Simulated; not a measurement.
# Si2Nb6, a composed functional: a self-consistent calculation at fixed positions

Program: an electronic-structure code (development build), plane waves with its own PAW datasets. The cell is a known structure type with other elements put in, at an estimated volume. It was generated, and needn't be a real material.

## Input

Lengths are in Å, energies in eV and positions fractional. Keys for the starting density, mixing and convergence are left out.

```yaml
crystal:
  lattice:
    - [5.08115308, 0.0, 0.0]
    - [0.0, 5.08115308, 0.0]
    - [0.0, 0.0, 5.08115308]
  atoms:
    - { symbol: Si, position: [0.0, 0.0, 0.0] }
    - { symbol: Si, position: [0.5, 0.5, 0.5] }
    - { symbol: Nb, position: [0.25, 0.0, 0.5] }
    - { symbol: Nb, position: [0.5, 0.75, 0.0] }
    - { symbol: Nb, position: [0.75, 0.0, 0.5] }
    - { symbol: Nb, position: [0.5, 0.25, 0.0] }
    - { symbol: Nb, position: [0.0, 0.5, 0.75] }
    - { symbol: Nb, position: [0.0, 0.5, 0.25] }
kpoints:
  mp_grid: { grid: [4, 4, 4], shift: [0.0, 0.0, 0.0] }
magnetization:
  spin_polarized: false
scf:
  occupations: { method: fermi_dirac }
  lower_state_search: "off"
hamiltonian:
  pseudopotentials: { kind: paw }
  xc: { exchange: r2scan, correlation: pbesol }
basis:
  ecutwfc: 500
```

## Result

- Free energy: -28709.7181 eV per cell, -3588.7148 eV per atom (its zero depends on the PAW datasets)
- Energy extrapolated to zero smearing: -28709.5932 eV per cell
- Valence electrons: 86
- k-points at the start of the run: 10
- Spin: not polarised

Electrons near each atom are the smooth valence density's integral over a sphere (radii in Å: Si 1.40, Nb 1.40). The spheres may overlap, only waves up to 11 Å⁻¹ are summed, and the values aren't ionic charges.

| Atom | Electrons |
|---|---|
| Si 1 | 3.62 |
| Si 2 | 3.62 |
| Nb 3 | 11.59 |
| Nb 4 | 11.59 |
| Nb 5 | 11.59 |
| Nb 6 | 11.59 |
| Nb 7 | 11.59 |
| Nb 8 | 11.59 |

Long-wave Fourier components of the smooth valence density, as its integral over the cell times exp(-iG·r), in electrons:

| h k l | d, Å | Re | Im |
|---|---|---|---|
| 0 1 1 | 3.593 | -13.0 | 0.00 |
| 0 1 -1 | 3.593 | -13.0 | 0.00 |
| 1 0 1 | 3.593 | -13.0 | 0.00 |
| 1 0 -1 | 3.593 | -13.0 | 0.00 |
| 1 1 0 | 3.593 | -13.0 | 0.00 |
| 1 -1 0 | 3.593 | -13.0 | 0.00 |
| 0 0 2 | 2.541 | 12.2 | 0.00 |
| 0 2 0 | 2.541 | 12.2 | 0.00 |
| 2 0 0 | 2.541 | 12.2 | 0.00 |
| 0 1 2 | 2.272 | 18.4 | 0.00 |
| 0 1 -2 | 2.272 | 18.4 | 0.00 |
| 0 2 1 | 2.272 | -18.4 | 0.00 |
| 0 2 -1 | 2.272 | -18.4 | 0.00 |
| 1 0 2 | 2.272 | -18.4 | 0.00 |

This state isn't known to be the ground state.
